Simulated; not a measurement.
# Pb6Gd2, r2SCAN: a self-consistent calculation at fixed positions

Program: an electronic-structure code (development build), plane waves with its own PAW datasets. The cell is a known structure type with other elements put in, at an estimated volume. It was generated, and needn't be a real material.

## Input

Lengths are in Å, energies in eV and positions fractional. Keys for the starting density, mixing and convergence are left out.

```yaml
crystal:
  lattice:
    - [-4.51590338, 0.0, 0.0]
    - [0.0, -4.56640007, 0.0]
    - [0.0, 2.28320053, 11.4287037]
  atoms:
    - { symbol: Pb, position: [0.5, 0.905, 0.81] }
    - { symbol: Pb, position: [0.0, 0.265, 0.53] }
    - { symbol: Gd, position: [0.5, 0.775, 0.55] }
    - { symbol: Pb, position: [0.5, 0.155, 0.31] }
    - { symbol: Gd, position: [0.0, 0.0, 0.0] }
    - { symbol: Pb, position: [0.0, 0.632, 0.264] }
    - { symbol: Pb, position: [0.5, 0.54, 0.08] }
    - { symbol: Pb, position: [0.0, 0.394, 0.788] }
kpoints:
  mp_grid: { grid: [4, 4, 2], shift: [0.0, 0.0, 0.0] }
magnetization:
  spin_polarized: true
scf:
  occupations: { method: fermi_dirac }
hamiltonian:
  pseudopotentials: { kind: paw }
  xc: r2scan
basis:
  ecutwfc: 500
```

## Result

- Free energy: -90219.2516 eV per cell, -11277.4065 eV per atom (its zero depends on the PAW datasets)
- Energy extrapolated to zero smearing: -90219.1854 eV per cell
- Valence electrons: 120
- k-points at the start of the run: 18
- Spin: collinear
- Total spin moment of the cell: about 0.1 μB

Electrons near each atom are the smooth valence density's integral over a sphere (radii in Å: Pb 1.40, Gd 1.40). The spheres may overlap, only waves up to 11 Å⁻¹ are summed, and the values aren't ionic charges. The spin moments are the program's own, from other spheres that don't overlap.

| Atom | Electrons | Spin moment, μB |
|---|---|---|
| Pb 1 | 12.21 | 0.01 |
| Pb 2 | 12.20 | 0.02 |
| Gd 3 | 15.66 | -7.11 |
| Pb 4 | 12.03 | -0.01 |
| Gd 5 | 15.67 | 7.18 |
| Pb 6 | 12.07 | 0.00 |
| Pb 7 | 12.12 | -0.02 |
| Pb 8 | 12.07 | 0.01 |

Long-wave Fourier components of the smooth valence density, as the integral over the cell of the density times exp(-iG·r), in electrons:

| h k l | d, Å | Re | Im |
|---|---|---|---|
| 0 0 1 | 11.429 | 1.40 | 1.10 |
| 0 0 2 | 5.714 | 5.70 | 0.29 |
| 1 0 0 | 4.516 | 0.02 | 0.00 |
| 0 1 0 | 4.478 | 4.02 | 4.16 |
| 0 1 -1 | 4.478 | 4.01 | -4.16 |
| 1 0 1 | 4.200 | 8.37 | 2.32 |
| 1 0 -1 | 4.200 | 8.37 | -2.32 |
| 0 1 1 | 3.917 | 2.73 | 8.83 |
| 0 1 -2 | 3.917 | 2.73 | -8.83 |
| 0 0 3 | 3.810 | -5.89 | 7.73 |
| 1 0 2 | 3.543 | 2.11 | 4.71 |
| 1 0 -2 | 3.543 | 2.11 | -4.71 |
| 0 1 2 | 3.231 | 18.1 | 12.1 |
| 0 1 -3 | 3.231 | 18.1 | -12.1 |

This state isn't known to be the ground state.
